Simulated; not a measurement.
# Sn2ZnSr6, r2SCAN: a self-consistent calculation at fixed positions

Program: an electronic-structure code (development build), plane waves with its own PAW datasets. The cell is a known structure type with other elements put in, at an estimated volume. It was generated, and needn't be a real material.

## Input

Lengths are in Å, energies in eV and positions fractional. Keys for the starting density, mixing and convergence are left out.

```yaml
crystal:
  lattice:
    - [0.0, 5.992905, 0.0]
    - [5.516828, -2.996453, 0.0]
    - [1.431966, 0.0, -10.099402]
  atoms:
    - { symbol: Sn, position: [0.14474, 0.28948, 0.75097] }
    - { symbol: Sn, position: [0.85526, 0.71052, 0.24903] }
    - { symbol: Zn, position: [0.0, 0.0, 0.0] }
    - { symbol: Sr, position: [0.4703, 0.9406, 0.7247] }
    - { symbol: Sr, position: [0.5297, 0.0594, 0.2753] }
    - { symbol: Sr, position: [0.2926, 0.5852, 0.0705] }
    - { symbol: Sr, position: [0.7074, 0.4148, 0.9295] }
    - { symbol: Sr, position: [0.1736, 0.3472, 0.4092] }
    - { symbol: Sr, position: [0.8264, 0.6528, 0.5908] }
kpoints:
  mp_grid: { grid: [4, 4, 2], shift: [0.0, 0.5, 0.5] }
magnetization:
  spin_polarized: false
scf:
  occupations: { method: fermi_dirac }
  lower_state_search: "off"
hamiltonian:
  pseudopotentials: { kind: paw }
  xc: r2scan
basis:
  ecutwfc: 500
```

## Result

- Free energy: -36735.8167 eV per cell, -4081.7574 eV per atom (its zero depends on the PAW datasets)
- Energy extrapolated to zero smearing: -36735.7085 eV per cell
- Valence electrons: 100
- k-points at the start of the run: 10
- Spin: not polarised

Electrons near each atom are the smooth valence density's integral over a sphere (radii in Å: Sn 1.40, Zn 1.40, Sr 1.40). The spheres may overlap, only waves up to 11 Å⁻¹ are summed, and the values aren't ionic charges.

| Atom | Electrons |
|---|---|
| Sn 1 | 12.21 |
| Sn 2 | 12.21 |
| Zn 3 | 11.04 |
| Sr 4 | 8.00 |
| Sr 5 | 8.00 |
| Sr 6 | 8.04 |
| Sr 7 | 8.04 |
| Sr 8 | 8.01 |
| Sr 9 | 8.01 |

Long-wave Fourier components of the smooth valence density, as its integral over the cell times exp(-iG·r), in electrons:

| h k l | d, Å | Re | Im |
|---|---|---|---|
| 0 0 1 | 10.099 | 10.0 | 0.00 |
| 0 1 0 | 5.462 | -2.48 | 0.00 |
| 1 -1 0 | 5.254 | 13.2 | 0.00 |
| 1 0 0 | 5.254 | 13.2 | 0.00 |
| 0 1 1 | 5.114 | 18.0 | 0.00 |
| 0 0 2 | 5.050 | -10.7 | 0.00 |
| 1 0 1 | 4.796 | 11.8 | 0.00 |
| 1 -1 -1 | 4.796 | 11.8 | 0.00 |
| 0 1 -1 | 4.545 | -9.06 | 0.00 |
| 1 -1 1 | 4.537 | -3.75 | 0.00 |
| 1 0 -1 | 4.537 | -3.75 | 0.00 |
| 0 1 2 | 3.998 | 9.89 | 0.00 |
| 1 0 2 | 3.770 | 8.52 | 0.00 |
| 1 -1 -2 | 3.770 | 8.52 | 0.00 |

This state isn't known to be the ground state.
